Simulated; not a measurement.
# Bi2In2, PBE: a self-consistent calculation at fixed positions

Program: an electronic-structure code (development build), plane waves with its own PAW datasets. The cell is strained, with displaced atoms. It was generated, and needn't be a real material.

## Input

Lengths are in Å, energies in eV and positions fractional. Keys for the starting density, mixing and convergence are left out.

```yaml
crystal:
  lattice:
    - [4.9872, 0.002535, 0.005949]
    - [0.002535, 5.103817, -0.013254]
    - [0.00567, -0.012634, 4.816833]
  atoms:
    - { symbol: Bi, position: [0.958017, 0.450621, 0.456894] }
    - { symbol: Bi, position: [0.495421, 0.996416, 0.562038] }
    - { symbol: In, position: [0.966091, 0.979276, 0.941069] }
    - { symbol: In, position: [0.431853, 0.493098, 0.033627] }
kpoints:
  mp_grid: { grid: [4, 4, 4], shift: [0.5, 0.0, 0.5] }
magnetization:
  spin_polarized: false
scf:
  occupations: { method: fermi_dirac }
  lower_state_search: "off"
hamiltonian:
  pseudopotentials: { kind: paw }
  xc: pbe
basis:
  ecutwfc: 420
```

## Result

- Free energy: -35988.5466 eV per cell, -8997.1366 eV per atom (its zero depends on the PAW datasets)
- Energy extrapolated to zero smearing: -35988.5138 eV per cell
- Valence electrons: 56
- k-points at the start of the run: 32
- Spin: not polarised

Electrons near each atom are the smooth valence density's integral over a sphere (radii in Å: Bi 1.40, In 1.40). The spheres may overlap, only waves up to 11 Å⁻¹ are summed, and the values aren't ionic charges.

| Atom | Electrons |
|---|---|
| Bi 1 | 12.76 |
| Bi 2 | 12.78 |
| In 3 | 11.37 |
| In 4 | 11.34 |

Long-wave Fourier components of the smooth valence density, as its integral over the cell times exp(-iG·r), in electrons:

| h k l | d, Å | Re | Im |
|---|---|---|---|
| 0 1 0 | 5.104 | 0.48 | -2.40 |
| 1 0 0 | 4.987 | 0.31 | 0.57 |
| 0 0 1 | 4.817 | -1.93 | 2.82 |
| 1 1 0 | 3.569 | -1.28 | 1.29 |
| 1 -1 0 | 3.565 | -1.97 | 4.31 |
| 0 1 -1 | 3.512 | 0.79 | -7.48 |
| 0 1 1 | 3.494 | -1.81 | 13.8 |
| 1 0 1 | 3.469 | -0.52 | -5.03 |
| 1 0 -1 | 3.461 | 0.79 | -2.57 |
| 1 -1 1 | 2.873 | 27.9 | 3.27 |
| 1 1 -1 | 2.870 | 26.8 | 9.80 |
| 1 1 1 | 2.865 | 24.4 | 9.67 |
| 1 -1 -1 | 2.858 | 26.8 | 2.55 |
| 0 2 0 | 2.552 | 24.4 | 6.27 |

This state isn't known to be the ground state.
